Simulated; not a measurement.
# Si3O6, a composed functional: a self-consistent calculation at fixed positions

Program: an electronic-structure code (development build), plane waves with its own PAW datasets. The cell matches entry 1011200 of the Crystallography Open Database, at 0.984 times its volume per atom.

## Input

Lengths are in Å, energies in eV and positions fractional. Keys for the starting density, mixing and convergence are left out.

```yaml
crystal:
  lattice:
    - [4.98622465, 0.0, 0.0]
    - [-2.49311233, 4.31820184, 0.0]
    - [0.0, 0.0, 5.44078373]
  atoms:
    - { symbol: Si, position: [0.5, 0.5, 0.3333] }
    - { symbol: Si, position: [0.0, 0.5, 0.66663] }
    - { symbol: Si, position: [0.5, 0.0, 0.99997] }
    - { symbol: O, position: [0.197, 0.803, 0.8333] }
    - { symbol: O, position: [0.394, 0.197, 0.16663] }
    - { symbol: O, position: [0.197, 0.394, 0.49997] }
    - { symbol: O, position: [0.803, 0.197, 0.8333] }
    - { symbol: O, position: [0.606, 0.803, 0.16663] }
    - { symbol: O, position: [0.803, 0.606, 0.49997] }
kpoints:
  mp_grid: { grid: [4, 4, 4], shift: [0.0, 0.0, 0.5] }
magnetization:
  spin_polarized: false
scf:
  occupations: { method: fermi_dirac }
  lower_state_search: "off"
hamiltonian:
  pseudopotentials: { kind: paw }
  xc: { exchange: { rpw86: 0.35, b88: 0.65 }, correlation: pbe }
basis:
  ecutwfc: 420
```

## Result

- Free energy: -5356.5109 eV per cell, -595.1679 eV per atom (its zero depends on the PAW datasets)
- Energy extrapolated to zero smearing: -5356.5109 eV per cell
- Valence electrons: 48
- k-points at the start of the run: 8
- Spin: not polarised

Electrons near each atom are the smooth valence density's integral over a sphere (radii in Å: Si 1.40, O 0.95). The spheres may overlap, only waves up to 11 Å⁻¹ are summed, and the values aren't ionic charges.

| Atom | Electrons |
|---|---|
| Si 1 | 7.50 |
| Si 2 | 7.50 |
| Si 3 | 7.50 |
| O 4 | 6.00 |
| O 5 | 6.00 |
| O 6 | 6.00 |
| O 7 | 6.00 |
| O 8 | 6.00 |
| O 9 | 6.00 |

Long-wave Fourier components of the smooth valence density, as its integral over the cell times exp(-iG·r), in electrons:

| h k l | d, Å | Re | Im |
|---|---|---|---|
| 0 1 0 | 4.318 | -3.16 | 0.00 |
| 1 -1 0 | 4.318 | -3.16 | 0.00 |
| 1 0 0 | 4.318 | -3.16 | 0.00 |
| 0 1 1 | 3.382 | 13.2 | 0.00 |
| 0 1 -1 | 3.382 | 13.2 | 0.00 |
| 1 0 1 | 3.382 | -6.62 | 11.5 |
| 1 0 -1 | 3.382 | -6.62 | -11.5 |
| 1 -1 1 | 3.382 | -6.62 | -11.5 |
| 1 -1 -1 | 3.382 | -6.62 | 11.5 |
| 1 1 0 | 2.493 | -5.73 | 0.00 |
| 1 -2 0 | 2.493 | -5.73 | 0.00 |
| 2 -1 0 | 2.493 | -5.73 | 0.00 |
| 0 1 2 | 2.302 | -7.65 | 0.00 |
| 0 1 -2 | 2.302 | -7.65 | 0.00 |

This state isn't known to be the ground state.
